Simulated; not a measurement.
# WO3K, PBEsol +U: a self-consistent calculation at fixed positions

Program: an electronic-structure code (development build), plane waves with its own PAW datasets. The cell is a known structure type with other elements put in, at an estimated volume. It was generated, and needn't be a real material.

## Input

Lengths are in Å, energies in eV and positions fractional. Keys for the starting density, mixing and convergence are left out.

```yaml
crystal:
  lattice:
    - [3.90069664, 0.0, 0.0]
    - [0.0, 3.90069664, 0.0]
    - [0.0, 0.0, 3.90069664]
  atoms:
    - { symbol: W, position: [0.0, 0.0, 0.0], spin: 1.0 }
    - { symbol: O, position: [0.5, 0.0, 0.0] }
    - { symbol: O, position: [0.0, 0.5, 0.0] }
    - { symbol: O, position: [0.0, 0.0, 0.5] }
    - { symbol: K, position: [0.5, 0.5, 0.5] }
kpoints:
  mp_grid: { grid: [5, 5, 5], shift: [0.0, 0.0, 0.0] }
magnetization:
  spin_polarized: true
scf:
  occupations: { method: fermi_dirac }
hamiltonian:
  pseudopotentials: { kind: paw }
  xc: pbesol
  hubbard:
    projectors: all-electron-ortho-atomic
    sites: [{ species: W, l: d, u_eff: 1.37 }]
basis:
  ecutwfc: 420
```

## Result

- Free energy: -13456.8916 eV per cell, -2691.3783 eV per atom (its zero depends on the PAW datasets)
- Energy extrapolated to zero smearing: -13456.8661 eV per cell
- Valence electrons: 41
- k-points at the start of the run: 10
- Spin: collinear, with every site's spin moment under 0.01 μB

Electrons near each atom are the smooth valence density's integral over a sphere (radii in Å: W 1.40, O 0.95, K 1.40). The spheres may overlap, only waves up to 11 Å⁻¹ are summed, and the values aren't ionic charges.

| Atom | Electrons |
|---|---|
| W 1 | 13.33 |
| O 2 | 5.79 |
| O 3 | 5.79 |
| O 4 | 5.79 |
| K 5 | 7.97 |

Eigenvalues of the Hubbard occupation matrices (spin up; spin down):

- W 1 5d: 0.36 0.36 0.44 0.44 0.44; 0.36 0.36 0.44 0.44 0.44

Long-wave Fourier components of the smooth valence density, as its integral over the cell times exp(-iG·r), in electrons:

| h k l | d, Å | Re | Im |
|---|---|---|---|
| 0 0 1 | 3.901 | 7.98 | 0.00 |
| 0 1 0 | 3.901 | 7.98 | 0.00 |
| 1 0 0 | 3.901 | 7.98 | 0.00 |
| 0 1 1 | 2.758 | 6.91 | 0.00 |
| 0 1 -1 | 2.758 | 6.91 | 0.00 |
| 1 0 1 | 2.758 | 6.91 | 0.00 |
| 1 0 -1 | 2.758 | 6.91 | 0.00 |
| 1 1 0 | 2.758 | 6.91 | 0.00 |
| 1 -1 0 | 2.758 | 6.91 | 0.00 |
| 1 1 1 | 2.252 | -9.22 | 0.00 |
| 1 1 -1 | 2.252 | -9.22 | 0.00 |
| 1 -1 1 | 2.252 | -9.22 | 0.00 |
| 1 -1 -1 | 2.252 | -9.22 | 0.00 |
| 0 0 2 | 1.950 | 15.3 | 0.00 |

This state isn't known to be the ground state.
